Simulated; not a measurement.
# F6CdPt, PBE: a self-consistent calculation at fixed positions

Program: an electronic-structure code (development build), plane waves with its own PAW datasets. The cell matches entry 1536607 of the Crystallography Open Database, at 1.007 times its volume per atom.

## Input

Lengths are in Å, energies in eV and positions fractional. Keys for the starting density, mixing and convergence are left out.

```yaml
crystal:
  lattice:
    - [5.129498, 0.0, 0.0]
    - [-2.564749, 4.442277, 0.0]
    - [-2.564749, 1.480759, 4.88528]
  atoms:
    - { symbol: F, position: [0.248, 0.085, 0.787] }
    - { symbol: F, position: [0.915, 0.376, 0.787] }
    - { symbol: F, position: [0.624, 0.752, 0.787] }
    - { symbol: F, position: [0.752, 0.915, 0.213] }
    - { symbol: F, position: [0.085, 0.624, 0.213] }
    - { symbol: F, position: [0.376, 0.248, 0.213] }
    - { symbol: Cd, position: [0.5, 0.5, 0.5] }
    - { symbol: Pt, position: [0.0, 0.0, 0.0] }
kpoints:
  mp_grid: { grid: [4, 4, 4], shift: [0.0, 0.0, 0.0] }
magnetization:
  spin_polarized: false
scf:
  occupations: { method: gaussian, width: 0.1431 }
  lower_state_search: "off"
hamiltonian:
  pseudopotentials: { kind: paw }
  xc: pbe
basis:
  ecutwfc: 420
```

## Result

- Free energy: -25624.2078 eV per cell, -3203.0260 eV per atom (its zero depends on the PAW datasets)
- Energy extrapolated to zero smearing: -25624.2078 eV per cell
- Valence electrons: 80
- k-points at the start of the run: 14
- Spin: not polarised

Electrons near each atom are the smooth valence density's integral over a sphere (radii in Å: F 0.96, Cd 1.40, Pt 1.40). The spheres may overlap, only waves up to 11 Å⁻¹ are summed, and the values aren't ionic charges.

| Atom | Electrons |
|---|---|
| F 1 | 6.74 |
| F 2 | 6.74 |
| F 3 | 6.74 |
| F 4 | 6.74 |
| F 5 | 6.74 |
| F 6 | 6.74 |
| Cd 7 | 18.61 |
| Pt 8 | 17.86 |

Long-wave Fourier components of the smooth valence density, as its integral over the cell times exp(-iG·r), in electrons:

| h k l | d, Å | Re | Im |
|---|---|---|---|
| 0 0 1 | 4.885 | 6.48 | 0.00 |
| 0 1 0 | 4.251 | -0.55 | 0.00 |
| 1 -1 -1 | 4.251 | -0.55 | 0.00 |
| 1 0 0 | 4.251 | -0.55 | 0.00 |
| 0 1 1 | 3.799 | 30.6 | 0.00 |
| 1 0 -1 | 3.799 | 30.6 | 0.00 |
| 1 -1 0 | 3.799 | 30.6 | 0.00 |
| 0 1 -1 | 2.827 | 21.1 | 0.00 |
| 1 0 1 | 2.827 | 21.1 | 0.00 |
| 1 -1 -2 | 2.827 | 21.1 | 0.00 |
| 1 1 0 | 2.565 | 6.66 | 0.00 |
| 1 -2 -1 | 2.565 | 6.66 | 0.00 |
| 2 -1 -1 | 2.565 | 6.66 | 0.00 |
| 0 1 2 | 2.447 | -3.52 | 0.00 |

This state isn't known to be the ground state.
